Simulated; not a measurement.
# La4H8, r2SCAN: a self-consistent calculation at fixed positions

Program: an electronic-structure code (development build), plane waves with its own PAW datasets. The cell is a known structure type with other elements put in, at an estimated volume, with no exact symmetry. It was generated, and needn't be a real material.

## Input

Lengths are in Å, energies in eV and positions fractional. Keys for the starting density, mixing and convergence are left out.

```yaml
crystal:
  lattice:
    - [6.35321761, 0.02617753, -0.02737873]
    - [0.0158725, 3.84825678, -0.0226502]
    - [-0.03143291, -0.04288595, 7.26483918]
  atoms:
    - { symbol: La, position: [0.294017, 0.172256, 0.901089] }
    - { symbol: La, position: [0.254308, 0.779713, 0.404844] }
    - { symbol: La, position: [0.794908, 0.257835, 0.614578] }
    - { symbol: La, position: [0.779755, 0.739122, 0.091147] }
    - { symbol: H, position: [0.620482, 0.234048, 0.904163] }
    - { symbol: H, position: [0.862908, 0.702272, 0.438895] }
    - { symbol: H, position: [0.123986, 0.244038, 0.573583] }
    - { symbol: H, position: [0.36095, 0.740411, 0.094091] }
    - { symbol: H, position: [0.080947, 0.258846, 0.127057] }
    - { symbol: H, position: [0.464521, 0.792896, 0.647234] }
    - { symbol: H, position: [0.551567, 0.294381, 0.293285] }
    - { symbol: H, position: [0.932506, 0.766311, 0.859973] }
kpoints:
  mp_grid: { grid: [3, 5, 3], shift: [0.5, 0.5, 0.5] }
magnetization:
  spin_polarized: false
scf:
  occupations: { method: fermi_dirac }
  lower_state_search: "off"
hamiltonian:
  pseudopotentials: { kind: paw }
  xc: r2scan
basis:
  ecutwfc: 500
```

## Result

- Free energy: -25191.4607 eV per cell, -2099.2884 eV per atom (its zero depends on the PAW datasets)
- Energy extrapolated to zero smearing: -25191.3521 eV per cell
- Valence electrons: 52
- k-points at the start of the run: 23
- Spin: not polarised

Electrons near each atom are the smooth valence density's integral over a sphere (radii in Å: La 1.40, H 0.66). The spheres may overlap, only waves up to 11 Å⁻¹ are summed, and the values aren't ionic charges.

| Atom | Electrons |
|---|---|
| La 1 | 8.27 |
| La 2 | 8.21 |
| La 3 | 8.22 |
| La 4 | 8.24 |
| H 5 | 0.71 |
| H 6 | 0.68 |
| H 7 | 0.71 |
| H 8 | 0.68 |
| H 9 | 0.65 |
| H 10 | 0.65 |
| H 11 | 0.60 |
| H 12 | 0.70 |

Long-wave Fourier components of the smooth valence density, as its integral over the cell times exp(-iG·r), in electrons:

| h k l | d, Å | Re | Im |
|---|---|---|---|
| 0 0 1 | 7.264 | 0.98 | 1.24 |
| 1 0 0 | 6.353 | 1.29 | -0.16 |
| 1 0 -1 | 4.803 | -1.01 | 1.14 |
| 1 0 1 | 4.762 | -3.22 | 0.66 |
| 0 1 0 | 3.848 | 2.93 | 0.49 |
| 0 0 2 | 3.632 | 7.27 | -0.58 |
| 0 1 -1 | 3.417 | -8.81 | -1.57 |
| 0 1 1 | 3.384 | 11.1 | 1.56 |
| 1 1 0 | 3.303 | -0.66 | -3.19 |
| 1 -1 0 | 3.279 | -1.11 | -4.18 |
| 2 0 0 | 3.176 | -13.6 | 6.24 |
| 1 0 -2 | 3.165 | -11.9 | 2.11 |
| 1 0 2 | 3.142 | 13.9 | -3.68 |
| 1 1 -1 | 3.024 | -12.3 | 2.24 |

This state isn't known to be the ground state.
